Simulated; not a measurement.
# Ga4Ti2Er, a composed functional: a self-consistent calculation at fixed positions

Program: an electronic-structure code (development build), plane waves with its own PAW datasets. The cell is a crystal's, with a point defect. It was generated, and needn't be a real material.

## Input

Lengths are in Å, energies in eV and positions fractional. Keys for the starting density, mixing and convergence are left out.

```yaml
crystal:
  lattice:
    - [-0.145838, -0.017956, 5.639334]
    - [3.287245, -3.222301, 2.741278]
    - [3.640701, 3.42992, -2.92007]
  atoms:
    - { symbol: Ga, position: [0.268222, 0.997879, 0.611779] }
    - { symbol: Ti, position: [0.312095, 0.368611, 0.974547] }
    - { symbol: Ga, position: [0.703281, 0.979719, 0.44789] }
    - { symbol: Ga, position: [0.703595, 0.581143, 0.042215] }
    - { symbol: Ga, position: [0.77734, 0.500992, 0.502776] }
    - { symbol: Ti, position: [0.246955, 0.600662, 0.571596] }
    - { symbol: Er, position: [0.044636, 0.972974, 0.022324] }
kpoints:
  mp_grid: { grid: [4, 4, 4], shift: [0.5, 0.0, 0.0] }
magnetization:
  spin_polarized: false
scf:
  occupations: { method: fermi_dirac }
  lower_state_search: standard
hamiltonian:
  pseudopotentials: { kind: paw }
  xc: { exchange: r2scan, correlation: pbe }
basis:
  ecutwfc: 500
```

## Result

- Free energy: -32261.5113 eV per cell, -4608.7873 eV per atom (its zero depends on the PAW datasets)
- Energy extrapolated to zero smearing: -32261.2772 eV per cell
- Valence electrons: 98
- k-points at the start of the run: 32
- Spin: not polarised

Electrons near each atom are the smooth valence density's integral over a sphere (radii in Å: Ga 1.40, Ti 1.40, Er 1.40). The spheres may overlap, only waves up to 11 Å⁻¹ are summed, and the values aren't ionic charges.

| Atom | Electrons |
|---|---|
| Ga 1 | 12.49 |
| Ti 2 | 10.86 |
| Ga 3 | 12.19 |
| Ga 4 | 12.17 |
| Ga 5 | 12.22 |
| Ti 6 | 11.17 |
| Er 7 | 20.05 |

Long-wave Fourier components of the smooth valence density, as its integral over the cell times exp(-iG·r), in electrons:

| h k l | d, Å | Re | Im |
|---|---|---|---|
| 0 0 1 | 4.935 | -0.51 | 4.18 |
| 0 1 0 | 4.643 | 4.90 | 8.71 |
| 1 0 -1 | 4.481 | -5.38 | -5.37 |
| 1 1 -1 | 4.301 | 10.7 | -1.74 |
| 1 0 0 | 4.283 | 7.93 | -2.19 |
| 1 1 0 | 4.261 | 9.21 | -7.95 |
| 0 1 1 | 3.456 | 1.42 | -4.91 |
| 0 1 -1 | 3.312 | -0.22 | -3.53 |
| 2 1 -1 | 2.817 | 29.4 | 9.92 |
| 1 0 -2 | 2.804 | 21.1 | 11.3 |
| 1 1 -2 | 2.720 | 22.5 | 4.51 |
| 1 1 1 | 2.690 | 13.1 | -0.62 |
| 1 -1 -1 | 2.689 | 27.9 | -2.65 |
| 1 0 1 | 2.660 | 22.7 | -6.72 |

This state isn't known to be the ground state.
